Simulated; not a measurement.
# Nb2S8Cu2Cs4, a composed functional: a self-consistent calculation at fixed positions

Program: an electronic-structure code (development build), plane waves with its own PAW datasets. The cell is a slab in vacuum. It was generated, and needn't be a real material.

## Input

Lengths are in Å, energies in eV and positions fractional. Keys for the starting density, mixing and convergence are left out.

```yaml
crystal:
  lattice:
    - [14.648437, 0.0, 0.0]
    - [0.061075, 5.685481, 0.0]
    - [0.0, 0.0, 21.4298122]
  atoms:
    - { symbol: Nb, position: [0.133529, 0.083383, 0.49207822] }
    - { symbol: Nb, position: [0.637103, 0.395212, 0.49680318] }
    - { symbol: S, position: [0.191188, 0.380569, 0.58793631] }
    - { symbol: S, position: [0.249581, 0.877055, 0.46325681] }
    - { symbol: S, position: [0.083761, 0.437451, 0.41790804] }
    - { symbol: S, position: [0.989699, 0.921184, 0.53277409] }
    - { symbol: S, position: [0.591408, 0.116297, 0.40794006] }
    - { symbol: S, position: [0.512418, 0.618715, 0.51998121] }
    - { symbol: S, position: [0.674327, 0.157549, 0.58033841] }
    - { symbol: S, position: [0.75978, 0.566975, 0.46953675] }
    - { symbol: Cu, position: [0.125458, 0.685358, 0.49563976] }
    - { symbol: Cu, position: [0.626013, 0.868871, 0.49640523] }
    - { symbol: Cs, position: [0.347354, 0.372191, 0.39768702] }
    - { symbol: Cs, position: [0.88101, 0.357673, 0.6033563] }
    - { symbol: Cs, position: [0.3941, 0.082638, 0.59350842] }
    - { symbol: Cs, position: [0.84449, 0.12533, 0.3966437] }
kpoints:
  mp_grid: { grid: [2, 3, 1], shift: [0.0, 0.0, 0.0] }
magnetization:
  spin_polarized: false
scf:
  occupations: { method: fermi_dirac }
  lower_state_search: "off"
hamiltonian:
  pseudopotentials: { kind: paw }
  xc: { exchange: { rpw86: 0.27, slater: 0.73 }, correlation: lda }
efield:
  axis: 3
  dipole_correction: true
  amplitude: -0.178
basis:
  ecutwfc: 420
```

## Result

- Free energy: -51604.0063 eV per cell, -3225.2504 eV per atom (its zero depends on the PAW datasets)
- Energy extrapolated to zero smearing: -51604.0040 eV per cell
- Valence electrons: 148
- k-points at the start of the run: 4
- Spin: not polarised

Electrons near each atom are the smooth valence density's integral over a sphere (radii in Å: Nb 1.40, S 1.32, Cu 1.40, Cs 1.40). The spheres may overlap, only waves up to 11 Å⁻¹ are summed, and the values aren't ionic charges.

| Atom | Electrons |
|---|---|
| Nb 1 | 11.41 |
| Nb 2 | 11.69 |
| S 3 | 5.07 |
| S 4 | 5.56 |
| S 5 | 5.20 |
| S 6 | 5.23 |
| S 7 | 5.20 |
| S 8 | 5.43 |
| S 9 | 5.34 |
| S 10 | 5.51 |
| Cu 11 | 18.84 |
| Cu 12 | 18.55 |
| Cs 13 | 6.67 |
| Cs 14 | 6.66 |
| Cs 15 | 6.66 |
| Cs 16 | 6.67 |

Long-wave Fourier components of the smooth valence density, as its integral over the cell times exp(-iG·r), in electrons:

| h k l | d, Å | Re | Im |
|---|---|---|---|
| 0 0 1 | 21.430 | -135 | -2.83 |
| 1 0 0 | 14.648 | -0.33 | 1.67 |
| 1 0 1 | 12.093 | -0.04 | -1.19 |
| 1 0 -1 | 12.093 | 0.84 | -1.64 |
| 0 0 2 | 10.715 | 103 | 4.85 |
| 1 0 2 | 8.648 | 0.39 | 0.98 |
| 1 0 -2 | 8.648 | -1.43 | 0.76 |
| 2 0 0 | 7.324 | -8.34 | -48.7 |
| 0 0 3 | 7.143 | -66.0 | -5.80 |
| 2 0 1 | 6.930 | 4.56 | 52.9 |
| 2 0 -1 | 6.930 | 9.90 | 48.8 |
| 1 0 3 | 6.420 | -0.87 | -1.59 |
| 1 0 -3 | 6.420 | 1.95 | 0.57 |
| 2 0 2 | 6.046 | 0.49 | -59.7 |

This state isn't known to be the ground state.
